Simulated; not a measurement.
# Cu5Sr, PBE: a self-consistent calculation at fixed positions

Program: an electronic-structure code (development build), plane waves with its own PAW datasets. The cell is strained, with displaced atoms. It was generated, and needn't be a real material.

## Input

Lengths are in Å, energies in eV and positions fractional. Keys for the starting density, mixing and convergence are left out.

```yaml
crystal:
  lattice:
    - [5.271694, -0.044223, 0.090779]
    - [-2.674145, 4.60098, 0.051833]
    - [0.070021, 0.086593, 4.140616]
  atoms:
    - { symbol: Cu, position: [0.382455, 0.689007, 0.021589] }
    - { symbol: Cu, position: [0.662325, 0.33129, 0.00998] }
    - { symbol: Sr, position: [0.019979, 0.023922, 0.988921] }
    - { symbol: Cu, position: [0.503319, 0.011331, 0.511703] }
    - { symbol: Cu, position: [0.51167, 0.510917, 0.533496] }
    - { symbol: Cu, position: [0.010057, 0.51921, 0.534626] }
kpoints:
  mp_grid: { grid: [4, 4, 4], shift: [0.5, 0.0, 0.5] }
magnetization:
  spin_polarized: false
scf:
  occupations: { method: fermi_dirac }
hamiltonian:
  pseudopotentials: { kind: paw }
  xc: pbe
basis:
  ecutwfc: 420
```

## Result

- Free energy: -36670.3442 eV per cell, -6111.7240 eV per atom (its zero depends on the PAW datasets)
- Energy extrapolated to zero smearing: -36670.2969 eV per cell
- Valence electrons: 105
- k-points at the start of the run: 32
- Spin: not polarised

Electrons near each atom are the smooth valence density's integral over a sphere (radii in Å: Cu 1.40, Sr 1.40). The spheres may overlap, only waves up to 11 Å⁻¹ are summed, and the values aren't ionic charges.

| Atom | Electrons |
|---|---|
| Cu 1 | 18.53 |
| Cu 2 | 18.53 |
| Sr 3 | 8.10 |
| Cu 4 | 18.56 |
| Cu 5 | 18.57 |
| Cu 6 | 18.51 |

Long-wave Fourier components of the smooth valence density, as the integral over the cell of the density times exp(-iG·r), in electrons:

| h k l | d, Å | Re | Im |
|---|---|---|---|
| 1 -1 0 | 4.602 | -24.0 | -0.64 |
| 0 1 0 | 4.575 | -24.5 | 1.88 |
| 1 0 0 | 4.531 | -31.2 | 2.67 |
| 0 0 1 | 4.136 | -9.39 | 5.37 |
| 0 1 1 | 3.135 | 6.76 | -5.37 |
| 1 0 1 | 3.135 | 0.42 | 2.99 |
| 1 -1 1 | 3.090 | 8.50 | 2.91 |
| 1 -1 -1 | 3.063 | 5.84 | 2.30 |
| 0 1 -1 | 3.005 | 5.38 | 1.97 |
| 1 0 -1 | 2.980 | 1.38 | 0.37 |
| 1 -2 0 | 2.660 | 17.5 | 0.21 |
| 2 -1 0 | 2.634 | 16.0 | -4.54 |
| 1 1 0 | 2.620 | 16.1 | -4.58 |
| 2 -2 0 | 2.301 | 24.5 | 5.25 |

This state isn't known to be the ground state.
